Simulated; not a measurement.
# Cu4FeSi2S7, PBE: a self-consistent calculation at fixed positions

Program: an electronic-structure code (development build), plane waves with its own PAW datasets. The cell is a known structure type with other elements put in, then strained and with its atoms displaced. It was generated, and needn't be a real material.

## Input

Lengths are in Å, energies in eV and positions fractional. Keys for the starting density, mixing and convergence are left out.

```yaml
crystal:
  lattice:
    - [0.06466, 5.234647, 0.007047]
    - [5.839373, -2.546494, 0.02923]
    - [1.210497, 0.004312, -8.158377]
  atoms:
    - { symbol: Cu, position: [0.824429, 0.264701, 0.07306] }
    - { symbol: Cu, position: [0.55918, 0.674537, 0.951535] }
    - { symbol: Cu, position: [0.414321, 0.394713, 0.367921] }
    - { symbol: Cu, position: [0.021704, 0.585916, 0.639849] }
    - { symbol: Fe, position: [0.747674, 0.012974, 0.502889] }
    - { symbol: Si, position: [0.147794, 0.831102, 0.219628] }
    - { symbol: Si, position: [0.307929, 0.148847, 0.77826] }
    - { symbol: S, position: [0.977059, 0.996367, 0.019708] }
    - { symbol: S, position: [0.514239, 0.151815, 0.284575] }
    - { symbol: S, position: [0.387434, 0.854195, 0.724026] }
    - { symbol: S, position: [0.231247, 0.596071, 0.162586] }
    - { symbol: S, position: [0.661338, 0.454212, 0.862795] }
    - { symbol: S, position: [0.831367, 0.72837, 0.423948] }
    - { symbol: S, position: [0.125856, 0.275313, 0.606829] }
kpoints:
  mp_grid: { grid: [4, 3, 3], shift: [0.5, 0.0, 0.0] }
magnetization:
  spin_polarized: false
scf:
  occupations: { method: fermi_dirac }
  lower_state_search: "off"
hamiltonian:
  pseudopotentials: { kind: paw }
  xc: pbe
basis:
  ecutwfc: 420
```

## Result

- Free energy: -38569.2990 eV per cell, -2754.9499 eV per atom (its zero depends on the PAW datasets)
- Energy extrapolated to zero smearing: -38569.1286 eV per cell
- Valence electrons: 142
- k-points at the start of the run: 18
- Spin: not polarised

Electrons near each atom are the smooth valence density's integral over a sphere (radii in Å: Cu 1.40, Fe 1.40, Si 1.40, S 1.32). The spheres may overlap, only waves up to 11 Å⁻¹ are summed, and the values aren't ionic charges.

| Atom | Electrons |
|---|---|
| Cu 1 | 18.71 |
| Cu 2 | 19.08 |
| Cu 3 | 18.88 |
| Cu 4 | 18.76 |
| Fe 5 | 15.63 |
| Si 6 | 4.30 |
| Si 7 | 3.85 |
| S 8 | 5.47 |
| S 9 | 5.67 |
| S 10 | 5.50 |
| S 11 | 5.79 |
| S 12 | 5.81 |
| S 13 | 5.55 |
| S 14 | 5.71 |

Long-wave Fourier components of the smooth valence density, as its integral over the cell times exp(-iG·r), in electrons:

| h k l | d, Å | Re | Im |
|---|---|---|---|
| 0 0 1 | 8.165 | -3.53 | -1.99 |
| 0 1 0 | 5.812 | -20.6 | -3.19 |
| 0 1 1 | 5.086 | -25.8 | -0.95 |
| 1 0 0 | 4.816 | -5.50 | 18.3 |
| 1 -1 0 | 4.729 | -1.35 | 16.4 |
| 0 1 -1 | 4.447 | 17.6 | 5.20 |
| 1 0 1 | 4.255 | -7.75 | 24.7 |
| 1 -1 -1 | 4.202 | -3.45 | 17.1 |
| 0 0 2 | 4.082 | 25.6 | -4.72 |
| 1 0 -1 | 4.050 | -8.81 | -0.27 |
| 1 -1 1 | 3.990 | -1.09 | -2.99 |
| 0 1 2 | 3.587 | 5.47 | -3.05 |
| 1 0 2 | 3.204 | 3.28 | -13.8 |
| 1 -1 -2 | 3.186 | 5.68 | -21.3 |

This state isn't known to be the ground state.
